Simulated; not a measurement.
# HgP2O6, revPBE: a self-consistent calculation at fixed positions

Program: an electronic-structure code (development build), plane waves with its own PAW datasets. The cell is a known structure type with other elements put in, at an estimated volume. It was generated, and needn't be a real material.

## Input

Lengths are in Å, energies in eV and positions fractional. Keys for the starting density, mixing and convergence are left out.

```yaml
crystal:
  lattice:
    - [4.704158, 0.0, 0.0]
    - [-2.352079, 4.073922, 0.0]
    - [0.0, 0.0, 4.742264]
  atoms:
    - { symbol: Hg, position: [0.0, 0.0, 0.0] }
    - { symbol: P, position: [0.33333, 0.66667, 0.5] }
    - { symbol: P, position: [0.66667, 0.33333, 0.5] }
    - { symbol: O, position: [0.6243, 0.0, 0.2913] }
    - { symbol: O, position: [0.0, 0.6243, 0.2913] }
    - { symbol: O, position: [0.3757, 0.3757, 0.2913] }
    - { symbol: O, position: [0.0, 0.3757, 0.7087] }
    - { symbol: O, position: [0.3757, 0.0, 0.7087] }
    - { symbol: O, position: [0.6243, 0.6243, 0.7087] }
kpoints:
  mp_grid: { grid: [5, 5, 4], shift: [0.0, 0.0, 0.0] }
magnetization:
  spin_polarized: false
scf:
  occupations: { method: fermi_dirac, width: 0.0269 }
  lower_state_search: "off"
hamiltonian:
  pseudopotentials: { kind: paw }
  xc: revpbe
basis:
  ecutwfc: 420
```

## Result

- Free energy: -18749.7121 eV per cell, -2083.3013 eV per atom (its zero depends on the PAW datasets)
- Energy extrapolated to zero smearing: -18749.7121 eV per cell
- Valence electrons: 66
- k-points at the start of the run: 17
- Spin: not polarised

Electrons near each atom are the smooth valence density's integral over a sphere (radii in Å: Hg 1.40, P 1.39, O 0.95). The spheres may overlap, only waves up to 11 Å⁻¹ are summed, and the values aren't ionic charges.

| Atom | Electrons |
|---|---|
| Hg 1 | 18.61 |
| P 2 | 7.36 |
| P 3 | 7.36 |
| O 4 | 5.83 |
| O 5 | 5.83 |
| O 6 | 5.83 |
| O 7 | 5.83 |
| O 8 | 5.83 |
| O 9 | 5.83 |

Long-wave Fourier components of the smooth valence density, as the integral over the cell of the density times exp(-iG·r), in electrons:

| h k l | d, Å | Re | Im |
|---|---|---|---|
| 0 0 1 | 4.742 | 2.00 | 0.00 |
| 1 0 0 | 4.074 | 8.36 | 0.00 |
| 0 1 0 | 4.074 | 8.36 | 0.00 |
| 1 -1 0 | 4.074 | 8.36 | 0.00 |
| 0 1 1 | 3.090 | 15.3 | 0.00 |
| 0 1 -1 | 3.090 | 15.3 | 0.00 |
| 1 0 1 | 3.090 | 15.3 | 0.00 |
| 1 0 -1 | 3.090 | 15.3 | 0.00 |
| 1 -1 1 | 3.090 | 15.3 | 0.00 |
| 1 -1 -1 | 3.090 | 15.3 | 0.00 |
| 0 0 2 | 2.371 | -7.60 | 0.00 |
| 1 1 0 | 2.352 | 0.90 | 0.00 |
| 2 -1 0 | 2.352 | 0.90 | 0.00 |
| 1 -2 0 | 2.352 | 0.90 | 0.00 |

This state isn't known to be the ground state.
